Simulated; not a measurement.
# TeC5O5, r2SCAN: a self-consistent calculation at fixed positions

Program: an electronic-structure code (development build), plane waves with its own PAW datasets. The system is an isolated atom, molecule or cluster in a periodic box.

## Input

Lengths are in Å, energies in eV and positions fractional. Keys for the starting density, mixing and convergence are left out.

```yaml
crystal:
  lattice:
    - [13.006246, 0.0, 0.0]
    - [0.0, 14.021133, 0.0]
    - [0.0, 0.0, 14.04136]
  atoms:
    - { symbol: Te, position: [0.450986059, 0.498108976, 0.511092948] }
    - { symbol: C, position: [0.594026982, 0.573844342, 0.532377302] }
    - { symbol: O, position: [0.671915482, 0.608843773, 0.548313953] }
    - { symbol: C, position: [0.383032471, 0.420228825, 0.633054746] }
    - { symbol: O, position: [0.346282522, 0.381455187, 0.696101524] }
    - { symbol: C, position: [0.367150662, 0.505838432, 0.374372666] }
    - { symbol: O, position: [0.331156484, 0.506639083, 0.303898476] }
    - { symbol: C, position: [0.52412982, 0.372940672, 0.465934624] }
    - { symbol: O, position: [0.578005664, 0.304336895, 0.449396337] }
    - { symbol: C, position: [0.367080462, 0.631397188, 0.55792388] }
    - { symbol: O, position: [0.328084518, 0.695663105, 0.580894083] }
kpoints:
  mp_grid: { grid: [1, 1, 1], shift: [0.0, 0.0, 0.0] }
magnetization:
  spin_polarized: false
scf:
  occupations: { method: fermi_dirac, width: 0.0372 }
  lower_state_search: "off"
hamiltonian:
  pseudopotentials: { kind: paw }
  xc: r2scan
basis:
  ecutwfc: 500
```

## Result

- Free energy: -11077.3648 eV per cell, -1007.0332 eV per atom (its zero depends on the PAW datasets)
- Energy extrapolated to zero smearing: -11077.3645 eV per cell
- Valence electrons: 66
- k-points at the start of the run: 1
- Spin: not polarised

Electrons near each atom are the smooth valence density's integral over a sphere (radii in Å: Te 1.40, C 1.06, O 0.95). The spheres may overlap, only waves up to 11 Å⁻¹ are summed, and the values aren't ionic charges.

| Atom | Electrons |
|---|---|
| Te 1 | 14.39 |
| C 2 | 4.86 |
| O 3 | 5.99 |
| C 4 | 4.86 |
| O 5 | 5.99 |
| C 6 | 5.13 |
| O 7 | 6.09 |
| C 8 | 4.54 |
| O 9 | 5.86 |
| C 10 | 5.14 |
| O 11 | 6.10 |

Long-wave Fourier components of the smooth valence density, as its integral over the cell times exp(-iG·r), in electrons:

| h k l | d, Å | Re | Im |
|---|---|---|---|
| 0 0 1 | 14.041 | -52.3 | 5.30 |
| 0 1 0 | 14.021 | -50.3 | -0.29 |
| 1 0 0 | 13.006 | -46.7 | -17.3 |
| 0 1 1 | 9.922 | 37.3 | -4.12 |
| 0 1 -1 | 9.922 | 41.2 | 0.02 |
| 1 0 1 | 9.542 | 41.1 | 5.29 |
| 1 0 -1 | 9.542 | 36.3 | 11.2 |
| 1 1 0 | 9.535 | 37.6 | 18.0 |
| 1 -1 0 | 9.535 | 34.9 | 10.9 |
| 1 1 1 | 7.888 | -30.2 | -10.3 |
| 1 1 -1 | 7.888 | -35.5 | -7.35 |
| 1 -1 1 | 7.888 | -27.0 | 0.01 |
| 1 -1 -1 | 7.888 | -26.6 | -9.91 |
| 0 0 2 | 7.021 | 26.1 | -8.81 |

This state isn't known to be the ground state.
